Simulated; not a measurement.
# BaTiO3, a composed functional: a self-consistent calculation at fixed positions

Program: an electronic-structure code (development build), plane waves with its own PAW datasets. The cell matches entry 9015616 of the Crystallography Open Database, at 1.001 times its volume per atom.

## Input

Lengths are in Å, energies in eV and positions fractional. Keys for the starting density, mixing and convergence are left out.

```yaml
crystal:
  lattice:
    - [4.00512833, 0.0, 0.0]
    - [0.01097446, 4.00510832, 0.0]
    - [0.01097446, 0.01094445, 4.00509832]
  atoms:
    - { symbol: Ba, position: [0.0, 0.0, 0.0] }
    - { symbol: Ti, position: [0.4847, 0.4847, 0.4847], spin: 1.0 }
    - { symbol: O, position: [0.5088, 0.5088, 0.0183] }
    - { symbol: O, position: [0.0183, 0.5088, 0.5088] }
    - { symbol: O, position: [0.5088, 0.0183, 0.5088] }
kpoints:
  mp_grid: { grid: [3, 3, 3], shift: [0, 0, 0] }
magnetization:
  spin_polarized: true
scf:
  occupations: { method: fermi_dirac, width: 0.0122 }
hamiltonian:
  pseudopotentials: { kind: paw }
  xc:
    exchange: pbe
    correlation: pbe
    exx: { coeff: 0.441, omega: 0.115 }
basis:
  ecutwfc: 420
```

## Result

The hybrid ran on the mesh above. Its free energy and density were then corrected to a 5×5×5 mesh, by adding the change that a PBE run showed between the two meshes.

- Free energy: -10166.9745 eV per cell, -2033.3949 eV per atom (its zero depends on the PAW datasets)
- Valence electrons: 40
- k-points at the start of the run: 6
- Spin: collinear, with every site's spin moment under 0.01 μB

Electrons near each atom are the smooth valence density's integral over a sphere (radii in Å: Ba 1.40, Ti 1.40, O 0.95). The spheres may overlap, only waves up to 11 Å⁻¹ are summed, and the values aren't ionic charges.

| Atom | Electrons |
|---|---|
| Ba 1 | 7.42 |
| Ti 2 | 11.78 |
| O 3 | 5.79 |
| O 4 | 5.79 |
| O 5 | 5.79 |

Long-wave Fourier components of the smooth valence density, as its integral over the cell times exp(-iG·r), in electrons:

| h k l | d, Å | Re | Im |
|---|---|---|---|
| 1 0 0 | 4.005 | -8.44 | -0.87 |
| 0 0 1 | 4.005 | -8.44 | -0.87 |
| 0 1 0 | 4.005 | -8.44 | -0.87 |
| 1 0 1 | 2.836 | 5.36 | 2.35 |
| 0 1 1 | 2.836 | 5.36 | 2.35 |
| 1 1 0 | 2.836 | 5.36 | 2.35 |
| 1 0 -1 | 2.828 | 5.37 | 0.00 |
| 1 -1 0 | 2.828 | 5.37 | 0.00 |
| 0 1 -1 | 2.828 | 5.37 | 0.00 |
| 1 1 1 | 2.319 | 7.22 | -4.14 |
| 1 1 -1 | 2.310 | 7.21 | -1.38 |
| 1 -1 -1 | 2.310 | 7.21 | 1.38 |
| 1 -1 1 | 2.310 | 7.21 | -1.38 |
| 2 0 0 | 2.002 | 14.6 | -0.51 |

This state isn't known to be the ground state.
